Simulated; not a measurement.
# CsTeAg5P2, a composed functional: a self-consistent calculation at fixed positions

Program: an electronic-structure code (development build), plane waves with its own PAW datasets. The cell is a known structure type with other elements put in, at an estimated volume. It was generated, and needn't be a real material.

## Input

Lengths are in Å, energies in eV and positions fractional. Keys for the starting density, mixing and convergence are left out.

```yaml
crystal:
  lattice:
    - [4.23335, 0.0, 0.0]
    - [0.0, 4.23335, 0.0]
    - [0.0, 0.0, 11.033194]
  atoms:
    - { symbol: Cs, position: [0.5, 0.5, 0.5] }
    - { symbol: Te, position: [0.5, 0.5, 0.0] }
    - { symbol: Ag, position: [0.0, 0.0, 0.0] }
    - { symbol: Ag, position: [0.0, 0.5, 0.19644] }
    - { symbol: Ag, position: [0.5, 0.0, 0.19644] }
    - { symbol: Ag, position: [0.0, 0.5, 0.80356] }
    - { symbol: Ag, position: [0.5, 0.0, 0.80356] }
    - { symbol: P, position: [0.0, 0.0, 0.31865] }
    - { symbol: P, position: [0.0, 0.0, 0.68135] }
kpoints:
  mp_grid: { grid: [4, 4, 2], shift: [0.0, 0.0, 0.5] }
magnetization:
  spin_polarized: false
scf:
  occupations: { method: cold, width: 0.1473 }
  lower_state_search: "off"
hamiltonian:
  pseudopotentials: { kind: paw }
  xc: { exchange: pbe, correlation: pbe }
basis:
  ecutwfc: 420
```

## Result

- Free energy: -52114.8705 eV per cell, -5790.5412 eV per atom (its zero depends on the PAW datasets)
- Energy extrapolated to zero smearing: -52114.8692 eV per cell
- Valence electrons: 130
- k-points at the start of the run: 6
- Spin: not polarised

Electrons near each atom are the smooth valence density's integral over a sphere (radii in Å: Cs 1.40, Te 1.40, Ag 1.40, P 1.39). The spheres may overlap, only waves up to 11 Å⁻¹ are summed, and the values aren't ionic charges.

| Atom | Electrons |
|---|---|
| Cs 1 | 6.71 |
| Te 2 | 14.11 |
| Ag 3 | 18.03 |
| Ag 4 | 18.15 |
| Ag 5 | 18.15 |
| Ag 6 | 18.15 |
| Ag 7 | 18.15 |
| P 8 | 4.46 |
| P 9 | 4.46 |

Long-wave Fourier components of the smooth valence density, as its integral over the cell times exp(-iG·r), in electrons:

| h k l | d, Å | Re | Im |
|---|---|---|---|
| 0 0 1 | 11.033 | 45.7 | 0.00 |
| 0 0 2 | 5.517 | -20.7 | 0.00 |
| 0 1 0 | 4.233 | 4.46 | 0.00 |
| 1 0 0 | 4.233 | 4.46 | 0.00 |
| 0 1 1 | 3.952 | 5.60 | 0.00 |
| 0 1 -1 | 3.952 | 5.60 | 0.00 |
| 1 0 1 | 3.952 | 5.60 | 0.00 |
| 1 0 -1 | 3.952 | 5.60 | 0.00 |
| 0 0 3 | 3.678 | -22.5 | 0.00 |
| 0 1 2 | 3.358 | -3.12 | 0.00 |
| 0 1 -2 | 3.358 | -3.12 | 0.00 |
| 1 0 2 | 3.358 | -3.12 | 0.00 |
| 1 0 -2 | 3.358 | -3.12 | 0.00 |
| 1 1 0 | 2.993 | -21.9 | 0.00 |

This state isn't known to be the ground state.
